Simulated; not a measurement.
# Sr2F12Pb2, PBE: a self-consistent calculation at fixed positions

Program: an electronic-structure code (development build), plane waves with its own PAW datasets. The cell is a slab in vacuum. It was generated, and needn't be a real material.

## Input

Lengths are in Å, energies in eV and positions fractional. Keys for the starting density, mixing and convergence are left out.

```yaml
crystal:
  lattice:
    - [5.295924, 0.0, 0.0]
    - [-0.032777, -9.149069, 0.0]
    - [0.0, 0.0, 22.54125905]
  atoms:
    - { symbol: Sr, position: [0.98706, 0.006002, 0.53050038] }
    - { symbol: Sr, position: [0.003369, 0.524588, 0.53115534] }
    - { symbol: F, position: [0.2245, 0.245871, 0.57490515] }
    - { symbol: F, position: [0.79555, 0.757107, 0.58215958] }
    - { symbol: F, position: [0.79485, 0.278012, 0.49432732] }
    - { symbol: F, position: [0.203386, 0.759691, 0.48366125] }
    - { symbol: F, position: [0.784299, 0.736138, 0.48661009] }
    - { symbol: F, position: [0.202171, 0.263243, 0.48850687] }
    - { symbol: F, position: [0.209244, 0.760422, 0.57263863] }
    - { symbol: F, position: [0.804944, 0.239917, 0.59360893] }
    - { symbol: F, position: [0.998794, 0.524917, 0.40639107] }
    - { symbol: F, position: [0.486919, 0.008598, 0.53182976] }
    - { symbol: F, position: [0.501424, 0.986362, 0.41606406] }
    - { symbol: F, position: [0.499357, 0.50254, 0.40974371] }
    - { symbol: Pb, position: [0.529483, 0.272684, 0.41247363] }
    - { symbol: Pb, position: [0.47497, 0.755855, 0.41063828] }
kpoints:
  mp_grid: { grid: [4, 2, 1], shift: [0.0, 0.0, 0.0] }
magnetization:
  spin_polarized: false
scf:
  occupations: { method: fermi_dirac }
hamiltonian:
  pseudopotentials: { kind: paw }
  xc: pbe
basis:
  ecutwfc: 420
```

## Result

- Free energy: -40598.6946 eV per cell, -2537.4184 eV per atom (its zero depends on the PAW datasets)
- Energy extrapolated to zero smearing: -40598.3668 eV per cell
- Valence electrons: 132
- k-points at the start of the run: 6
- Spin: not polarised

Electrons near each atom are the smooth valence density's integral over a sphere (radii in Å: Sr 1.40, F 0.96, Pb 1.40). The spheres may overlap, only waves up to 11 Å⁻¹ are summed, and the values aren't ionic charges.

| Atom | Electrons |
|---|---|
| Sr 1 | 7.89 |
| Sr 2 | 7.91 |
| F 3 | 6.44 |
| F 4 | 6.49 |
| F 5 | 6.62 |
| F 6 | 6.64 |
| F 7 | 6.62 |
| F 8 | 6.57 |
| F 9 | 6.50 |
| F 10 | 6.45 |
| F 11 | 6.55 |
| F 12 | 6.55 |
| F 13 | 6.67 |
| F 14 | 6.69 |
| Pb 15 | 11.82 |
| Pb 16 | 11.88 |

Long-wave Fourier components of the smooth valence density, as the integral over the cell of the density times exp(-iG·r), in electrons:

| h k l | d, Å | Re | Im |
|---|---|---|---|
| 0 0 1 | 22.541 | -119 | -8.82 |
| 0 0 2 | 11.271 | 85.9 | 13.2 |
| 0 1 0 | 9.149 | -1.77 | 2.67 |
| 0 1 1 | 8.477 | 2.65 | 4.47 |
| 0 1 -1 | 8.477 | -1.56 | -9.51 |
| 0 0 3 | 7.514 | -42.6 | -10.8 |
| 0 1 2 | 7.103 | -0.70 | -9.74 |
| 0 1 -2 | 7.103 | 5.79 | 13.9 |
| 0 1 3 | 5.807 | -3.10 | 11.9 |
| 0 1 -3 | 5.807 | -9.01 | -14.4 |
| 0 0 4 | 5.635 | 3.03 | 2.66 |
| 1 0 0 | 5.296 | -6.41 | 0.24 |
| 1 0 1 | 5.155 | 2.44 | 18.8 |
| 1 0 -1 | 5.155 | 4.35 | -18.1 |

This state isn't known to be the ground state.
